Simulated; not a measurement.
# Ir2LiF6Cu3, LDA: a self-consistent calculation at fixed positions

Program: an electronic-structure code (development build), plane waves with its own PAW datasets. The cell is a known structure type with other elements put in, at an estimated volume. It was generated, and needn't be a real material.

## Input

Lengths are in Å, energies in eV and positions fractional. Keys for the starting density, mixing and convergence are left out.

```yaml
crystal:
  lattice:
    - [2.64064688, 4.5703724, 0.0]
    - [2.64064688, -4.5703724, 0.0]
    - [1.7977201, 0.0, -6.24265988]
  atoms:
    - { symbol: Ir, position: [0.3339, 0.6661, 0.0], spin: 1.0 }
    - { symbol: Ir, position: [0.6661, 0.3339, 0.0], spin: 1.0 }
    - { symbol: Li, position: [0.0, 0.0, 0.0] }
    - { symbol: F, position: [0.405, 0.405, 0.81] }
    - { symbol: F, position: [0.595, 0.595, 0.19] }
    - { symbol: F, position: [0.727, 0.063, 0.834] }
    - { symbol: F, position: [0.937, 0.273, 0.166] }
    - { symbol: F, position: [0.273, 0.937, 0.166] }
    - { symbol: F, position: [0.063, 0.727, 0.834] }
    - { symbol: Cu, position: [0.832, 0.168, 0.5], spin: 1.0 }
    - { symbol: Cu, position: [0.168, 0.832, 0.5], spin: 1.0 }
    - { symbol: Cu, position: [0.5, 0.5, 0.5], spin: 1.0 }
kpoints:
  mp_grid: { grid: [4, 4, 3], shift: [0.5, 0.5, 0.5] }
magnetization:
  spin_polarized: true
scf:
  occupations: { method: fermi_dirac }
hamiltonian:
  pseudopotentials: { kind: paw }
  xc: lda
basis:
  ecutwfc: 420
```

## Result

- Free energy: -47945.8008 eV per cell, -3995.4834 eV per atom (its zero depends on the PAW datasets)
- Energy extrapolated to zero smearing: -47945.7098 eV per cell
- Valence electrons: 136
- k-points at the start of the run: 16
- Spin: collinear, with every site's spin moment under 0.01 μB

Electrons near each atom are the smooth valence density's integral over a sphere (radii in Å: Ir 1.40, Li 1.40, F 0.96, Cu 1.40). The spheres may overlap, only waves up to 11 Å⁻¹ are summed, and the values aren't ionic charges.

| Atom | Electrons |
|---|---|
| Ir 1 | 16.21 |
| Ir 2 | 16.21 |
| Li 3 | 3.31 |
| F 4 | 6.72 |
| F 5 | 6.72 |
| F 6 | 6.74 |
| F 7 | 6.74 |
| F 8 | 6.74 |
| F 9 | 6.74 |
| Cu 10 | 18.30 |
| Cu 11 | 18.30 |
| Cu 12 | 18.58 |

Long-wave Fourier components of the smooth valence density, as its integral over the cell times exp(-iG·r), in electrons:

| h k l | d, Å | Re | Im |
|---|---|---|---|
| 0 0 1 | 6.243 | -3.13 | 0.00 |
| 1 -1 0 | 4.570 | -11.6 | 0.00 |
| 0 1 0 | 4.437 | -11.7 | 0.00 |
| 1 0 0 | 4.437 | -11.7 | 0.00 |
| 0 1 1 | 4.117 | -9.15 | 0.00 |
| 1 0 1 | 4.117 | -9.15 | 0.00 |
| 1 -1 1 | 3.688 | -10.8 | 0.00 |
| 1 -1 -1 | 3.688 | -10.8 | 0.00 |
| 0 1 -1 | 3.263 | -7.65 | 0.00 |
| 1 0 -1 | 3.263 | -7.65 | 0.00 |
| 0 0 2 | 3.121 | 48.3 | 0.00 |
| 0 1 2 | 2.905 | -7.23 | 0.00 |
| 1 0 2 | 2.905 | -7.23 | 0.00 |
| 1 1 1 | 2.617 | -43.0 | 0.00 |

This state isn't known to be the ground state.
